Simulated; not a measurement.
# TbSe2Rb, a composed functional: a self-consistent calculation at fixed positions

Program: an electronic-structure code (development build), plane waves with its own PAW datasets. The cell is a known structure type with other elements put in, at an estimated volume. It was generated, and needn't be a real material.

## Input

Lengths are in Å, energies in eV and positions fractional. Keys for the starting density, mixing and convergence are left out.

```yaml
crystal:
  lattice:
    - [2.114197, 3.661893, 0.0]
    - [-2.114197, 3.661893, 0.0]
    - [-2.114197, 1.220628, 7.901988]
  atoms:
    - { symbol: Tb, position: [0.5, 0.0, 0.5] }
    - { symbol: Se, position: [0.2315, 0.537, 0.6945] }
    - { symbol: Se, position: [0.7685, 0.463, 0.3055] }
    - { symbol: Rb, position: [0.0, 0.0, 0.0] }
kpoints:
  mp_grid: { grid: [5, 5, 3], shift: [0.0, 0.5, 0.0] }
magnetization:
  spin_polarized: false
scf:
  occupations: { method: gaussian, width: 0.0242 }
hamiltonian:
  pseudopotentials: { kind: paw }
  xc: { exchange: r2scan, correlation: pbesol }
basis:
  ecutwfc: 500
```

## Result

- Free energy: -24223.8784 eV per cell, -6055.9696 eV per atom (its zero depends on the PAW datasets)
- Energy extrapolated to zero smearing: -24223.8784 eV per cell
- Valence electrons: 60
- k-points at the start of the run: 24
- Spin: not polarised

Electrons near each atom are the smooth valence density's integral over a sphere (radii in Å: Tb 1.40, Se 1.40, Rb 1.40). The spheres may overlap, only waves up to 11 Å⁻¹ are summed, and the values aren't ionic charges.

| Atom | Electrons |
|---|---|
| Tb 1 | 16.61 |
| Se 2 | 15.19 |
| Se 3 | 15.19 |
| Rb 4 | 7.46 |

Long-wave Fourier components of the smooth valence density, as its integral over the cell times exp(-iG·r), in electrons:

| h k l | d, Å | Re | Im |
|---|---|---|---|
| 0 0 1 | 7.902 | -19.8 | 0.00 |
| 0 0 2 | 3.951 | -0.43 | 0.00 |
| 0 1 1 | 3.619 | -5.01 | 0.00 |
| 1 1 0 | 3.619 | -5.02 | 0.00 |
| 1 0 0 | 3.619 | -5.02 | 0.00 |
| 0 1 0 | 3.499 | -5.68 | 0.00 |
| 1 0 -1 | 3.499 | -5.68 | 0.00 |
| 1 1 1 | 3.499 | -5.68 | 0.00 |
| 0 1 2 | 3.115 | 36.3 | 0.00 |
| 1 1 -1 | 3.115 | 36.3 | 0.00 |
| 1 0 1 | 3.115 | 36.3 | 0.00 |
| 0 1 -1 | 2.898 | 4.52 | 0.00 |
| 1 0 -2 | 2.898 | 4.52 | 0.00 |
| 1 1 2 | 2.898 | 4.52 | 0.00 |

This state isn't known to be the ground state.
